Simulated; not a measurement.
# OEr2, r2SCAN: a self-consistent calculation at fixed positions

Program: an electronic-structure code (development build), plane waves with its own PAW datasets. The system is an isolated atom, molecule or cluster in a periodic box.

## Input

Lengths are in Å, energies in eV and positions fractional. Keys for the starting density, mixing and convergence are left out.

```yaml
crystal:
  lattice:
    - [10.045016, 0.0, 0.0]
    - [0.0, 9.682243, 0.0]
    - [0.0, 0.0, 11.569539]
  atoms:
    - { symbol: O, position: [0.427664404, 0.443688087, 0.470912289] }
    - { symbol: Er, position: [0.457353772, 0.556311913, 0.628689113] }
    - { symbol: Er, position: [0.572335596, 0.544766108, 0.371310887] }
kpoints:
  mp_grid: { grid: [1, 1, 1], shift: [0.0, 0.0, 0.0] }
magnetization:
  spin_polarized: false
scf:
  occupations: { method: fermi_dirac, width: 0.014 }
hamiltonian:
  pseudopotentials: { kind: paw }
  xc: r2scan
basis:
  ecutwfc: 500
```

## Result

- Free energy: -24759.4655 eV per cell, -8253.1552 eV per atom (its zero depends on the PAW datasets)
- Energy extrapolated to zero smearing: -24759.4289 eV per cell
- Valence electrons: 50
- k-points at the start of the run: 1
- Spin: not polarised

Electrons near each atom are the smooth valence density's integral over a sphere (radii in Å: O 0.95, Er 1.40). The spheres may overlap, only waves up to 11 Å⁻¹ are summed, and the values aren't ionic charges.

| Atom | Electrons |
|---|---|
| O 1 | 5.63 |
| Er 2 | 20.04 |
| Er 3 | 20.08 |

Long-wave Fourier components of the smooth valence density, as its integral over the cell times exp(-iG·r), in electrons:

| h k l | d, Å | Re | Im |
|---|---|---|---|
| 0 0 1 | 11.569 | -35.3 | -1.12 |
| 1 0 0 | 10.045 | -44.2 | 0.93 |
| 0 1 0 | 9.682 | -45.0 | 10.8 |
| 1 0 1 | 7.585 | 40.9 | 0.20 |
| 1 0 -1 | 7.585 | 21.7 | 0.17 |
| 0 1 1 | 7.425 | 30.4 | -5.21 |
| 0 1 -1 | 7.425 | 33.3 | -7.93 |
| 1 1 0 | 6.971 | 38.3 | -10.6 |
| 1 -1 0 | 6.971 | 41.7 | 8.74 |
| 1 1 1 | 5.971 | -34.2 | 8.65 |
| 1 1 -1 | 5.971 | -19.7 | 3.04 |
| 1 -1 1 | 5.971 | -40.1 | -9.49 |
| 1 -1 -1 | 5.971 | -19.4 | -2.59 |
| 0 0 2 | 5.785 | 4.11 | 2.13 |

This state isn't known to be the ground state.
